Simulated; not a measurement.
# Mg4In4, a composed functional: a self-consistent calculation at fixed positions

Program: an electronic-structure code (development build), plane waves with its own PAW datasets. The cell is strained, with displaced atoms. It was generated, and needn't be a real material.

## Input

Lengths are in Å, energies in eV and positions fractional. Keys for the starting density, mixing and convergence are left out.

```yaml
crystal:
  lattice:
    - [4.681388, 0.014396, 0.006833]
    - [0.020949, 4.65409, 4.461385]
    - [-0.007844, -4.649743, 4.456853]
  atoms:
    - { symbol: Mg, position: [0.892231, 0.5175, 0.037935] }
    - { symbol: Mg, position: [0.070942, 0.020547, 0.463177] }
    - { symbol: Mg, position: [0.533099, 0.247088, 0.253074] }
    - { symbol: Mg, position: [0.567788, 0.799049, 0.766769] }
    - { symbol: In, position: [0.022197, 0.988849, 0.002965] }
    - { symbol: In, position: [0.095715, 0.524157, 0.541781] }
    - { symbol: In, position: [0.462879, 0.768678, 0.214617] }
    - { symbol: In, position: [0.48307, 0.229325, 0.714894] }
kpoints:
  mp_grid: { grid: [4, 3, 3], shift: [0.0, 0.5, 0.0] }
magnetization:
  spin_polarized: false
scf:
  occupations: { method: fermi_dirac }
  lower_state_search: "off"
hamiltonian:
  pseudopotentials: { kind: paw }
  xc: { exchange: pbe, correlation: lyp }
basis:
  ecutwfc: 420
```

## Result

- Free energy: -30075.0551 eV per cell, -3759.3819 eV per atom (its zero depends on the PAW datasets)
- Energy extrapolated to zero smearing: -30074.9836 eV per cell
- Valence electrons: 92
- k-points at the start of the run: 19
- Spin: not polarised

Electrons near each atom are the smooth valence density's integral over a sphere (radii in Å: Mg 1.40, In 1.40). The spheres may overlap, only waves up to 11 Å⁻¹ are summed, and the values aren't ionic charges.

| Atom | Electrons |
|---|---|
| Mg 1 | 8.88 |
| Mg 2 | 8.91 |
| Mg 3 | 8.88 |
| Mg 4 | 8.92 |
| In 5 | 11.54 |
| In 6 | 11.47 |
| In 7 | 11.57 |
| In 8 | 11.53 |

Long-wave Fourier components of the smooth valence density, as the integral over the cell of the density times exp(-iG·r), in electrons:

| h k l | d, Å | Re | Im |
|---|---|---|---|
| 0 1 0 | 6.441 | 5.79 | 1.93 |
| 0 0 1 | 6.435 | 1.18 | -1.51 |
| 1 0 0 | 4.681 | -3.31 | -3.70 |
| 0 1 -1 | 4.652 | 0.94 | 6.79 |
| 0 1 1 | 4.459 | 6.41 | 6.29 |
| 1 1 0 | 3.798 | -2.44 | -1.23 |
| 1 0 -1 | 3.789 | 1.22 | 12.7 |
| 1 0 1 | 3.782 | -0.77 | 10.9 |
| 1 -1 0 | 3.775 | -1.53 | -6.35 |
| 1 1 -1 | 3.310 | 8.52 | 0.58 |
| 1 -1 1 | 3.290 | 1.17 | -0.94 |
| 1 1 1 | 3.233 | -4.34 | -20.7 |
| 1 -1 -1 | 3.224 | 4.51 | -6.08 |
| 0 2 0 | 3.221 | 0.99 | -1.03 |

This state isn't known to be the ground state.
